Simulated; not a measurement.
# Y2O2Cl2, PBE: a self-consistent calculation at fixed positions

Program: an electronic-structure code (development build), plane waves with its own PAW datasets. The cell is a slab in vacuum. It was generated, and needn't be a real material.

## Input

Lengths are in Å, energies in eV and positions fractional. Keys for the starting density, mixing and convergence are left out.

```yaml
crystal:
  lattice:
    - [3.952787, 0.0, 0.0]
    - [-0.043387, -3.958348, 0.0]
    - [0.0, 0.0, 23.74054277]
  atoms:
    - { symbol: "Y", position: [0.490515, 0.983469, 0.43495261] }
    - { symbol: "Y", position: [0.979607, 0.508121, 0.61512069] }
    - { symbol: O, position: [0.98591, 0.998946, 0.38487931] }
    - { symbol: O, position: [0.509354, 0.516418, 0.38819054] }
    - { symbol: Cl, position: [0.515165, 0.004468, 0.56503343] }
    - { symbol: Cl, position: [0.002044, 0.488267, 0.4883121] }
kpoints:
  mp_grid: { grid: [5, 5, 1], shift: [0.0, 0.5, 0.0] }
magnetization:
  spin_polarized: false
scf:
  occupations: { method: fermi_dirac }
hamiltonian:
  pseudopotentials: { kind: paw }
  xc: pbe
basis:
  ecutwfc: 420
```

## Result

- Free energy: -10993.7292 eV per cell, -1832.2882 eV per atom (its zero depends on the PAW datasets)
- Energy extrapolated to zero smearing: -10993.6189 eV per cell
- Valence electrons: 48
- k-points at the start of the run: 13
- Spin: not polarised

Electrons near each atom are the smooth valence density's integral over a sphere (radii in Å: Y 1.40, O 0.95, Cl 1.28). The spheres may overlap, only waves up to 11 Å⁻¹ are summed, and the values aren't ionic charges.

| Atom | Electrons |
|---|---|
| Y 1 | 8.93 |
| Y 2 | 8.66 |
| O 3 | 5.37 |
| O 4 | 5.40 |
| Cl 5 | 6.21 |
| Cl 6 | 6.22 |

Long-wave Fourier components of the smooth valence density, as the integral over the cell of the density times exp(-iG·r), in electrons:

| h k l | d, Å | Re | Im |
|---|---|---|---|
| 0 0 1 | 23.741 | -40.3 | -2.87 |
| 0 0 2 | 11.870 | 21.1 | 5.24 |
| 0 0 3 | 7.913 | 0.13 | -6.28 |
| 0 0 4 | 5.935 | -14.4 | 5.42 |
| 0 0 5 | 4.748 | 17.5 | -3.04 |
| 0 1 0 | 3.958 | 0.09 | 1.12 |
| 0 0 6 | 3.957 | -11.4 | 0.49 |
| 1 0 0 | 3.953 | -0.17 | 1.60 |
| 0 1 1 | 3.904 | -0.26 | -5.70 |
| 0 1 -1 | 3.904 | -1.15 | 3.99 |
| 1 0 1 | 3.899 | 0.49 | 3.47 |
| 1 0 -1 | 3.899 | 1.31 | -5.84 |
| 0 1 2 | 3.755 | 1.19 | 7.31 |
| 0 1 -2 | 3.755 | 2.71 | -6.95 |

This state isn't known to be the ground state.
